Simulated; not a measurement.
# B2Y2Au2, HSE06: a self-consistent calculation at fixed positions

Program: an electronic-structure code (development build), plane waves with its own PAW datasets. The cell is a known structure type with other elements put in, at an estimated volume. It was generated, and needn't be a real material.

## Input

Lengths are in Å, energies in eV and positions fractional. Keys for the starting density, mixing and convergence are left out.

```yaml
crystal:
  lattice:
    - [4.102764, 0.0, 0.0]
    - [-2.051382, 3.553101, 0.0]
    - [0.0, 0.0, 7.220023]
  atoms:
    - { symbol: B, position: [0.3333, 0.6667, 0.775] }
    - { symbol: B, position: [0.6666, 0.3333, 0.275] }
    - { symbol: "Y", position: [0.0, 0.0, 0.0] }
    - { symbol: "Y", position: [0.0, 0.0, 0.5] }
    - { symbol: Au, position: [0.3333, 0.6667, 0.234] }
    - { symbol: Au, position: [0.6666, 0.3333, 0.734] }
kpoints:
  mp_grid: { grid: [3, 3, 2], shift: [0, 0, 0] }
magnetization:
  spin_polarized: false
scf:
  occupations: { method: fermi_dirac, width: 0.081 }
hamiltonian:
  pseudopotentials: { kind: paw }
  xc: hse06
basis:
  ecutwfc: 420
```

## Result

The hybrid ran on the mesh above. Its free energy and density were then corrected to a 5×5×3 mesh, by adding the change that a PBE run showed between the two meshes.

- Free energy: -34320.3184 eV per cell, -5720.0531 eV per atom (its zero depends on the PAW datasets)
- Valence electrons: 66
- k-points at the start of the run: 8
- Spin: not polarised

Electrons near each atom are the smooth valence density's integral over a sphere (radii in Å: B 1.15, Y 1.40, Au 1.40). The spheres may overlap, only waves up to 11 Å⁻¹ are summed, and the values aren't ionic charges.

| Atom | Electrons |
|---|---|
| B 1 | 2.49 |
| B 2 | 2.49 |
| Y 3 | 8.84 |
| Y 4 | 8.84 |
| Au 5 | 18.12 |
| Au 6 | 18.12 |

Long-wave Fourier components of the smooth valence density, as its integral over the cell times exp(-iG·r), in electrons:

| h k l | d, Å | Re | Im |
|---|---|---|---|
| 0 0 2 | 3.610 | -17.2 | -4.29 |
| 0 1 0 | 3.553 | -2.63 | 0.00 |
| 1 0 0 | 3.553 | -2.63 | 0.00 |
| 1 -1 0 | 3.553 | -2.63 | 0.00 |
| 0 1 1 | 3.188 | 18.7 | 2.59 |
| 0 1 -1 | 3.188 | -18.7 | 2.59 |
| 1 0 1 | 3.188 | -18.7 | -2.60 |
| 1 0 -1 | 3.188 | 18.7 | -2.58 |
| 1 -1 1 | 3.188 | 18.7 | 2.60 |
| 1 -1 -1 | 3.188 | -18.7 | 2.58 |
| 0 1 2 | 2.532 | 18.8 | 1.65 |
| 0 1 -2 | 2.532 | 18.8 | -1.65 |
| 1 0 2 | 2.532 | 18.8 | 1.66 |
| 1 0 -2 | 2.532 | 18.8 | -1.65 |

This state isn't known to be the ground state.
